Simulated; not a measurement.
# Cs2Co2Cl6, r2SCAN: a self-consistent calculation at fixed positions

Program: an electronic-structure code (development build), plane waves with its own PAW datasets. The cell is a slab in vacuum. It was generated, and needn't be a real material.

## Input

Lengths are in Å, energies in eV and positions fractional. Keys for the starting density, mixing and convergence are left out.

```yaml
crystal:
  lattice:
    - [7.233406, 0.0, 0.0]
    - [0.04195, 5.987546, 0.0]
    - [0.0, 0.0, 17.914831]
  atoms:
    - { symbol: Cs, position: [0.227312, 0.766203, 0.293914] }
    - { symbol: Cs, position: [0.247207, 0.242656, 0.072475] }
    - { symbol: Co, position: [0.741761, 0.981943, 0.169262] }
    - { symbol: Co, position: [0.75274, 0.496226, 0.189111] }
    - { symbol: Cl, position: [0.505438, 0.275434, 0.221523] }
    - { symbol: Cl, position: [0.696316, 0.739361, 0.283387] }
    - { symbol: Cl, position: [0.983658, 0.239824, 0.221832] }
    - { symbol: Cl, position: [0.975674, 0.810045, 0.118134] }
    - { symbol: Cl, position: [0.743134, 0.206384, 0.083346] }
    - { symbol: Cl, position: [0.511602, 0.786088, 0.119231] }
kpoints:
  mp_grid: { grid: [3, 3, 1], shift: [0.5, 0.5, 0.0] }
magnetization:
  spin_polarized: false
scf:
  occupations: { method: fermi_dirac }
  lower_state_search: "off"
hamiltonian:
  pseudopotentials: { kind: paw }
  xc: r2scan
basis:
  ecutwfc: 500
```

## Result

- Free energy: -28147.1355 eV per cell, -2814.7136 eV per atom (its zero depends on the PAW datasets)
- Energy extrapolated to zero smearing: -28146.9701 eV per cell
- Valence electrons: 94
- k-points at the start of the run: 5
- Spin: not polarised

Electrons near each atom are the smooth valence density's integral over a sphere (radii in Å: Cs 1.40, Co 1.39, Cl 1.28). The spheres may overlap, only waves up to 11 Å⁻¹ are summed, and the values aren't ionic charges.

| Atom | Electrons |
|---|---|
| Cs 1 | 6.67 |
| Cs 2 | 6.70 |
| Co 3 | 16.92 |
| Co 4 | 16.36 |
| Cl 5 | 6.26 |
| Cl 6 | 6.26 |
| Cl 7 | 6.27 |
| Cl 8 | 6.28 |
| Cl 9 | 6.38 |
| Cl 10 | 6.26 |

Long-wave Fourier components of the smooth valence density, as its integral over the cell times exp(-iG·r), in electrons:

| h k l | d, Å | Re | Im |
|---|---|---|---|
| 0 0 1 | 17.915 | 37.0 | -75.6 |
| 0 0 2 | 8.957 | -36.2 | -47.9 |
| 1 0 0 | 7.233 | -1.90 | 32.3 |
| 1 0 1 | 6.707 | 29.0 | 16.2 |
| 1 0 -1 | 6.707 | -29.6 | 12.7 |
| 0 1 0 | 5.987 | 5.03 | 1.07 |
| 0 0 3 | 5.972 | -33.2 | 4.89 |
| 0 1 1 | 5.679 | 9.09 | -8.54 |
| 0 1 -1 | 5.679 | 2.30 | -4.51 |
| 1 0 2 | 5.628 | 27.3 | -19.9 |
| 1 0 -2 | 5.628 | -24.7 | -20.7 |
| 0 1 2 | 4.978 | -2.00 | -12.2 |
| 0 1 -2 | 4.978 | 11.0 | 1.15 |
| 1 1 0 | 4.628 | -0.67 | -0.72 |

This state isn't known to be the ground state.
